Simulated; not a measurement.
# Mo4B2, PBE: a self-consistent calculation at fixed positions

Program: an electronic-structure code (development build), plane waves with its own PAW datasets. The cell is strained, with displaced atoms. It was generated, and needn't be a real material.

## Input

Lengths are in Å, energies in eV and positions fractional. Keys for the starting density, mixing and convergence are left out.

```yaml
crystal:
  lattice:
    - [-2.75865, 2.907893, 2.420932]
    - [2.815053, -2.799406, 2.359969]
    - [2.752467, 2.793224, -2.293948]
  atoms:
    - { symbol: Mo, position: [0.649683, 0.136391, 0.825071] }
    - { symbol: Mo, position: [0.219868, 0.389675, 0.539936] }
    - { symbol: Mo, position: [0.253356, 0.776492, 0.11774] }
    - { symbol: Mo, position: [0.920013, 0.713055, 0.552148] }
    - { symbol: B, position: [0.250105, 0.246854, 0.020932] }
    - { symbol: B, position: [0.719648, 0.745805, 0.970725] }
kpoints:
  mp_grid: { grid: [5, 5, 5], shift: [0.0, 0.0, 0.0] }
magnetization:
  spin_polarized: false
scf:
  occupations: { method: fermi_dirac }
  lower_state_search: "off"
hamiltonian:
  pseudopotentials: { kind: paw }
  xc: pbe
basis:
  ecutwfc: 420
```

## Result

- Free energy: -20135.6123 eV per cell, -3355.9354 eV per atom (its zero depends on the PAW datasets)
- Energy extrapolated to zero smearing: -20135.5456 eV per cell
- Valence electrons: 62
- k-points at the start of the run: 63
- Spin: not polarised

Electrons near each atom are the smooth valence density's integral over a sphere (radii in Å: Mo 1.40, B 1.15). The spheres may overlap, only waves up to 11 Å⁻¹ are summed, and the values aren't ionic charges.

| Atom | Electrons |
|---|---|
| Mo 1 | 12.93 |
| Mo 2 | 13.06 |
| Mo 3 | 13.07 |
| Mo 4 | 13.05 |
| B 5 | 2.96 |
| B 6 | 3.05 |

Long-wave Fourier components of the smooth valence density, as the integral over the cell of the density times exp(-iG·r), in electrons:

| h k l | d, Å | Re | Im |
|---|---|---|---|
| 1 -1 0 | 3.987 | -8.36 | -1.20 |
| 0 0 1 | 3.975 | -3.28 | 7.90 |
| 1 0 0 | 3.744 | 3.95 | -6.62 |
| 0 1 0 | 3.668 | -1.69 | 5.28 |
| 1 0 -1 | 3.583 | 0.31 | 2.82 |
| 0 1 -1 | 3.582 | 2.42 | -1.11 |
| 1 -1 1 | 2.848 | -12.0 | 0.13 |
| 1 -1 -1 | 2.783 | -10.6 | 0.15 |
| 1 1 -1 | 2.388 | 19.0 | -1.02 |
| 1 0 1 | 2.286 | -14.5 | -0.32 |
| 2 -1 0 | 2.269 | 10.6 | -4.84 |
| 0 1 1 | 2.252 | 13.2 | 1.50 |
| 1 -2 0 | 2.219 | -15.1 | -0.80 |
| 2 -1 -1 | 2.216 | -16.4 | 1.61 |

This state isn't known to be the ground state.
